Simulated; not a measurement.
# C2SiNH6Cl, r2SCAN: a self-consistent calculation at fixed positions

Program: an electronic-structure code (development build), plane waves with its own PAW datasets. The system is an isolated atom, molecule or cluster in a periodic box.

## Input

Lengths are in Å, energies in eV and positions fractional. Keys for the starting density, mixing and convergence are left out.

```yaml
crystal:
  lattice:
    - [12.965677, 0.0, 0.0]
    - [0.0, 12.708703, 0.0]
    - [0.0, 0.0, 12.919855]
  atoms:
    - { symbol: C, position: [0.484216476, 0.471067932, 0.45737241] }
    - { symbol: Si, position: [0.574275155, 0.509181536, 0.564519432] }
    - { symbol: C, position: [0.393099823, 0.542506897, 0.421094551] }
    - { symbol: "N", position: [0.50627036, 0.386306451, 0.410939846] }
    - { symbol: H, position: [0.634338938, 0.59751029, 0.520385371] }
    - { symbol: H, position: [0.648153238, 0.427528197, 0.594462669] }
    - { symbol: H, position: [0.521167715, 0.550841437, 0.646905356] }
    - { symbol: H, position: [0.360613424, 0.565169177, 0.495182108] }
    - { symbol: H, position: [0.351846762, 0.497472479, 0.374421131] }
    - { symbol: Cl, position: [0.452371373, 0.641038792, 0.358201948] }
    - { symbol: H, position: [0.45913513, 0.358961208, 0.353094644] }
kpoints:
  mp_grid: { grid: [1, 1, 1], shift: [0.0, 0.0, 0.0] }
magnetization:
  spin_polarized: false
scf:
  occupations: { method: fixed }
  lower_state_search: "off"
hamiltonian:
  pseudopotentials: { kind: paw }
  xc: r2scan
basis:
  ecutwfc: 500
```

## Result

- Free energy: -2705.5293 eV per cell, -245.9572 eV per atom (its zero depends on the PAW datasets)
- Valence electrons: 30
- k-points at the start of the run: 1
- Spin: not polarised

Electrons near each atom are the smooth valence density's integral over a sphere (radii in Å: C 1.06, Si 1.40, N 1.02, H 0.66, Cl 1.28). The spheres may overlap, only waves up to 11 Å⁻¹ are summed, and the values aren't ionic charges.

| Atom | Electrons |
|---|---|
| C 1 | 4.72 |
| Si 2 | 4.28 |
| C 3 | 4.74 |
| N 4 | 5.41 |
| H 5 | 0.73 |
| H 6 | 0.74 |
| H 7 | 0.80 |
| H 8 | 0.89 |
| H 9 | 1.02 |
| Cl 10 | 6.49 |
| H 11 | 0.95 |

Long-wave Fourier components of the smooth valence density, as its integral over the cell times exp(-iG·r), in electrons:

| h k l | d, Å | Re | Im |
|---|---|---|---|
| 1 0 0 | 12.966 | -25.9 | -2.87 |
| 0 0 1 | 12.920 | -23.6 | -9.32 |
| 0 1 0 | 12.709 | -24.2 | 2.62 |
| 1 0 1 | 9.152 | 15.8 | 10.4 |
| 1 0 -1 | 9.152 | 24.8 | -6.68 |
| 1 1 0 | 9.076 | 22.8 | 0.30 |
| 1 -1 0 | 9.076 | 18.6 | 4.06 |
| 0 1 1 | 9.060 | 21.3 | 5.17 |
| 0 1 -1 | 9.060 | 17.6 | -7.48 |
| 1 1 1 | 7.427 | -15.7 | -7.98 |
| 1 1 -1 | 7.427 | -20.2 | 6.13 |
| 1 -1 1 | 7.427 | -10.0 | -6.52 |
| 1 -1 -1 | 7.427 | -20.2 | 2.35 |
| 2 0 0 | 6.483 | 16.5 | 4.66 |

This state isn't known to be the ground state.
